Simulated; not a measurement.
# Ba2RuCO2, r2SCAN: a self-consistent calculation at fixed positions

Program: an electronic-structure code (development build), plane waves with its own PAW datasets. The cell is a known structure type with other elements put in, at an estimated volume. It was generated, and needn't be a real material.

## Input

Lengths are in Å, energies in eV and positions fractional. Keys for the starting density, mixing and convergence are left out.

```yaml
crystal:
  lattice:
    - [2.00581773, 3.47417495, 0.0]
    - [-2.00581773, 3.47417495, 0.0]
    - [0.0, -2.31611696, 8.95969015]
  atoms:
    - { symbol: Ba, position: [0.255, 0.255, 0.765] }
    - { symbol: Ba, position: [0.745, 0.745, 0.235] }
    - { symbol: Ru, position: [0.5, 0.5, 0.5] }
    - { symbol: C, position: [0.0, 0.0, 0.0] }
    - { symbol: O, position: [0.437, 0.437, 0.311] }
    - { symbol: O, position: [0.563, 0.563, 0.689] }
kpoints:
  mp_grid: { grid: [5, 5, 2], shift: [0.0, 0.0, 0.5] }
magnetization:
  spin_polarized: false
scf:
  occupations: { method: fermi_dirac }
  lower_state_search: "off"
hamiltonian:
  pseudopotentials: { kind: paw }
  xc: r2scan
basis:
  ecutwfc: 500
```

## Result

- Free energy: -19203.7073 eV per cell, -3200.6179 eV per atom (its zero depends on the PAW datasets)
- Energy extrapolated to zero smearing: -19203.5953 eV per cell
- Valence electrons: 52
- k-points at the start of the run: 15
- Spin: not polarised

Electrons near each atom are the smooth valence density's integral over a sphere (radii in Å: Ba 1.40, Ru 1.40, C 1.06, O 0.95). The spheres may overlap, only waves up to 11 Å⁻¹ are summed, and the values aren't ionic charges.

| Atom | Electrons |
|---|---|
| Ba 1 | 7.52 |
| Ba 2 | 7.52 |
| Ru 3 | 16.41 |
| C 4 | 3.17 |
| O 5 | 5.93 |
| O 6 | 5.93 |

Long-wave Fourier components of the smooth valence density, as its integral over the cell times exp(-iG·r), in electrons:

| h k l | d, Å | Re | Im |
|---|---|---|---|
| 0 0 1 | 8.960 | -13.9 | 0.00 |
| 0 0 2 | 4.480 | -3.33 | 0.00 |
| 0 1 0 | 3.446 | -17.1 | 0.00 |
| 1 0 0 | 3.446 | -17.1 | 0.00 |
| 1 1 -1 | 3.446 | -17.1 | 0.00 |
| 0 1 -1 | 3.364 | 11.4 | 0.00 |
| 1 0 -1 | 3.364 | 11.4 | 0.00 |
| 1 1 0 | 3.364 | 11.4 | 0.00 |
| 0 1 1 | 3.086 | 19.2 | 0.00 |
| 1 0 1 | 3.086 | 19.2 | 0.00 |
| 1 1 -2 | 3.086 | 19.2 | 0.00 |
| 0 0 3 | 2.987 | -1.53 | 0.00 |
| 0 1 -2 | 2.918 | -4.52 | 0.00 |
| 1 0 -2 | 2.918 | -4.52 | 0.00 |

This state isn't known to be the ground state.
